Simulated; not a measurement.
# N4Cs3Tl, a composed functional: a self-consistent calculation at fixed positions

Program: an electronic-structure code (development build), plane waves with its own PAW datasets. The cell is a crystal's, with a point defect. It was generated, and needn't be a real material.

## Input

Lengths are in Å, energies in eV and positions fractional. Keys for the starting density, mixing and convergence are left out.

```yaml
crystal:
  lattice:
    - [4.162282, -0.098997, -4.304619]
    - [-0.119075, 8.357578, 0.07892]
    - [4.279044, -0.020077, 4.421381]
  atoms:
    - { symbol: "N", position: [0.002028, 0.256205, 0.499658] }
    - { symbol: "N", position: [0.000689, 0.749766, 0.492551] }
    - { symbol: "N", position: [0.499279, 0.256569, 0.992823] }
    - { symbol: "N", position: [0.498959, 0.748721, 0.025093] }
    - { symbol: Cs, position: [0.006142, 0.00438, 0.996908] }
    - { symbol: Cs, position: [0.999253, 0.497382, 0.995506] }
    - { symbol: Tl, position: [0.477417, 0.989847, 0.499179] }
    - { symbol: Cs, position: [0.493465, 0.499814, 0.495148] }
kpoints:
  mp_grid: { grid: [3, 2, 3], shift: [0.5, 0.0, 0.5] }
magnetization:
  spin_polarized: false
scf:
  occupations: { method: fermi_dirac, width: 0.0425 }
  lower_state_search: "off"
hamiltonian:
  pseudopotentials: { kind: paw }
  xc: { exchange: { rpw86: 0.57, slater: 0.43 }, correlation: lyp }
basis:
  ecutwfc: 420
```

## Result

- Free energy: -29606.0614 eV per cell, -3700.7577 eV per atom (its zero depends on the PAW datasets)
- Energy extrapolated to zero smearing: -29605.9485 eV per cell
- Valence electrons: 60
- k-points at the start of the run: 10
- Spin: not polarised

Electrons near each atom are the smooth valence density's integral over a sphere (radii in Å: N 1.02, Cs 1.40, Tl 1.40). The spheres may overlap, only waves up to 11 Å⁻¹ are summed, and the values aren't ionic charges.

| Atom | Electrons |
|---|---|
| N 1 | 4.16 |
| N 2 | 4.16 |
| N 3 | 4.16 |
| N 4 | 4.16 |
| Cs 5 | 6.63 |
| Cs 6 | 6.63 |
| Tl 7 | 11.04 |
| Cs 8 | 6.63 |

Long-wave Fourier components of the smooth valence density, as its integral over the cell times exp(-iG·r), in electrons:

| h k l | d, Å | Re | Im |
|---|---|---|---|
| 0 1 0 | 8.354 | 3.71 | 0.41 |
| 0 0 1 | 6.149 | -4.25 | -0.71 |
| 1 0 0 | 5.982 | -4.08 | -2.12 |
| 0 1 -1 | 4.970 | -5.31 | -1.00 |
| 1 -1 0 | 4.942 | -4.07 | -0.53 |
| 0 1 1 | 4.935 | -3.06 | -0.85 |
| 1 1 0 | 4.788 | -3.95 | -2.23 |
| 1 0 -1 | 4.361 | 7.56 | 0.66 |
| 1 0 1 | 4.218 | 7.10 | 2.03 |
| 0 2 0 | 4.177 | 7.02 | 1.63 |
| 1 -1 -1 | 3.897 | 3.76 | 0.58 |
| 1 1 -1 | 3.836 | 4.92 | 1.34 |
| 1 -1 1 | 3.810 | 5.01 | 0.33 |
| 1 1 1 | 3.723 | 3.67 | 1.06 |

This state isn't known to be the ground state.
